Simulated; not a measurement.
# Ca2Mg4As4, PBE: a self-consistent calculation at fixed positions

Program: an electronic-structure code (development build), plane waves with its own PAW datasets. The cell is strained, with displaced atoms. It was generated, and needn't be a real material.

## Input

Lengths are in Å, energies in eV and positions fractional. Keys for the starting density, mixing and convergence are left out.

```yaml
crystal:
  lattice:
    - [6.4139, 3.718268, 0.101243]
    - [-2.059412, 3.582206, -0.034021]
    - [0.11111, -0.000389, 7.240493]
  atoms:
    - { symbol: Ca, position: [0.011676, 0.002031, 0.991405] }
    - { symbol: Ca, position: [0.475252, 0.506608, 0.020939] }
    - { symbol: Mg, position: [0.126238, 0.547097, 0.652586] }
    - { symbol: Mg, position: [0.674334, 0.022306, 0.628089] }
    - { symbol: Mg, position: [0.321074, 0.008038, 0.363431] }
    - { symbol: Mg, position: [0.818639, 0.446176, 0.381308] }
    - { symbol: As, position: [0.151933, 0.495801, 0.237844] }
    - { symbol: As, position: [0.670734, 0.009614, 0.271398] }
    - { symbol: As, position: [0.337346, 0.991293, 0.747631] }
    - { symbol: As, position: [0.838349, 0.480267, 0.728694] }
kpoints:
  mp_grid: { grid: [3, 4, 3], shift: [0.5, 0.0, 0.0] }
magnetization:
  spin_polarized: false
scf:
  occupations: { method: fermi_dirac }
  lower_state_search: "off"
hamiltonian:
  pseudopotentials: { kind: paw }
  xc: pbe
basis:
  ecutwfc: 420
```

## Result

- Free energy: -30760.8538 eV per cell, -3076.0854 eV per atom (its zero depends on the PAW datasets)
- Energy extrapolated to zero smearing: -30760.8533 eV per cell
- Valence electrons: 120
- k-points at the start of the run: 19
- Spin: not polarised

Electrons near each atom are the smooth valence density's integral over a sphere (radii in Å: Ca 1.40, Mg 1.40, As 1.40). The spheres may overlap, only waves up to 11 Å⁻¹ are summed, and the values aren't ionic charges.

| Atom | Electrons |
|---|---|
| Ca 1 | 8.47 |
| Ca 2 | 8.44 |
| Mg 3 | 9.27 |
| Mg 4 | 9.22 |
| Mg 5 | 9.04 |
| Mg 6 | 9.33 |
| As 7 | 14.29 |
| As 8 | 14.34 |
| As 9 | 14.24 |
| As 10 | 14.46 |

Long-wave Fourier components of the smooth valence density, as the integral over the cell of the density times exp(-iG·r), in electrons:

| h k l | d, Å | Re | Im |
|---|---|---|---|
| 1 0 0 | 7.412 | 3.68 | 0.50 |
| 0 0 1 | 7.238 | -9.90 | 0.31 |
| 1 0 1 | 5.250 | -0.47 | -5.38 |
| 1 0 -1 | 5.110 | 0.07 | -10.5 |
| 0 1 0 | 4.132 | 0.74 | -3.57 |
| 2 0 0 | 3.706 | -22.2 | -0.99 |
| 0 0 2 | 3.619 | -35.4 | -2.70 |
| 1 1 0 | 3.615 | -19.3 | -1.11 |
| 0 1 -1 | 3.613 | 1.54 | 2.02 |
| 1 -1 0 | 3.603 | -32.6 | -0.88 |
| 0 1 1 | 3.564 | -4.95 | 2.00 |
| 2 0 1 | 3.335 | 2.89 | 3.35 |
| 1 0 2 | 3.287 | -2.14 | -1.42 |
| 2 0 -1 | 3.263 | 41.7 | -2.43 |

This state isn't known to be the ground state.
